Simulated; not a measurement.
# Cu2Sc2O4, r2SCAN: a self-consistent calculation at fixed positions

Program: an electronic-structure code (development build), plane waves with its own PAW datasets. The cell matches entry 4000168 of the Crystallography Open Database, at 1.037 times its volume per atom.

## Input

Lengths are in Å, energies in eV and positions fractional. Keys for the starting density, mixing and convergence are left out.

```yaml
crystal:
  lattice:
    - [3.28710244, 0.0, 0.0]
    - [-1.64355122, 2.84671655, 0.0]
    - [0.0, 0.0, 11.57652854]
  atoms:
    - { symbol: Cu, position: [0.3333, 0.6667, 0.25] }
    - { symbol: Cu, position: [0.6666, 0.3333, 0.75] }
    - { symbol: Sc, position: [0.0, 0.0, 0.0] }
    - { symbol: Sc, position: [0.0, 0.0, 0.5] }
    - { symbol: O, position: [0.3333, 0.6667, 0.09] }
    - { symbol: O, position: [0.6666, 0.3333, 0.59] }
    - { symbol: O, position: [0.3333, 0.6667, 0.41] }
    - { symbol: O, position: [0.6667, 0.3334, 0.91] }
kpoints:
  mp_grid: { grid: [6, 6, 2], shift: [0.0, 0.0, 0.5] }
magnetization:
  spin_polarized: false
scf:
  occupations: { method: fermi_dirac }
hamiltonian:
  pseudopotentials: { kind: paw }
  xc: r2scan
basis:
  ecutwfc: 500
```

## Result

- Free energy: -19828.1731 eV per cell, -2478.5216 eV per atom (its zero depends on the PAW datasets)
- Energy extrapolated to zero smearing: -19828.1731 eV per cell
- Valence electrons: 84
- k-points at the start of the run: 36
- Spin: not polarised

Electrons near each atom are the smooth valence density's integral over a sphere (radii in Å: Cu 1.40, Sc 1.40, O 0.95). The spheres may overlap, only waves up to 11 Å⁻¹ are summed, and the values aren't ionic charges.

| Atom | Electrons |
|---|---|
| Cu 1 | 18.87 |
| Cu 2 | 18.87 |
| Sc 3 | 9.73 |
| Sc 4 | 9.73 |
| O 5 | 5.77 |
| O 6 | 5.77 |
| O 7 | 5.77 |
| O 8 | 5.77 |

Long-wave Fourier components of the smooth valence density, as its integral over the cell times exp(-iG·r), in electrons:

| h k l | d, Å | Re | Im |
|---|---|---|---|
| 0 0 2 | 5.788 | -7.27 | 0.00 |
| 0 0 4 | 2.894 | 29.7 | 0.00 |
| 0 1 0 | 2.847 | -11.0 | 0.00 |
| 1 0 0 | 2.847 | -11.0 | -0.01 |
| 1 -1 0 | 2.847 | -11.0 | -0.01 |
| 0 1 1 | 2.764 | 32.1 | 0.00 |
| 0 1 -1 | 2.764 | -32.1 | 0.00 |
| 1 0 1 | 2.764 | -32.1 | -0.01 |
| 1 0 -1 | 2.764 | 32.1 | 0.01 |
| 1 -1 1 | 2.764 | 32.1 | 0.01 |
| 1 -1 -1 | 2.764 | -32.1 | -0.01 |
| 0 1 2 | 2.554 | 20.8 | 0.00 |
| 0 1 -2 | 2.554 | 20.8 | 0.00 |
| 1 0 2 | 2.554 | 20.8 | 0.01 |

This state isn't known to be the ground state.
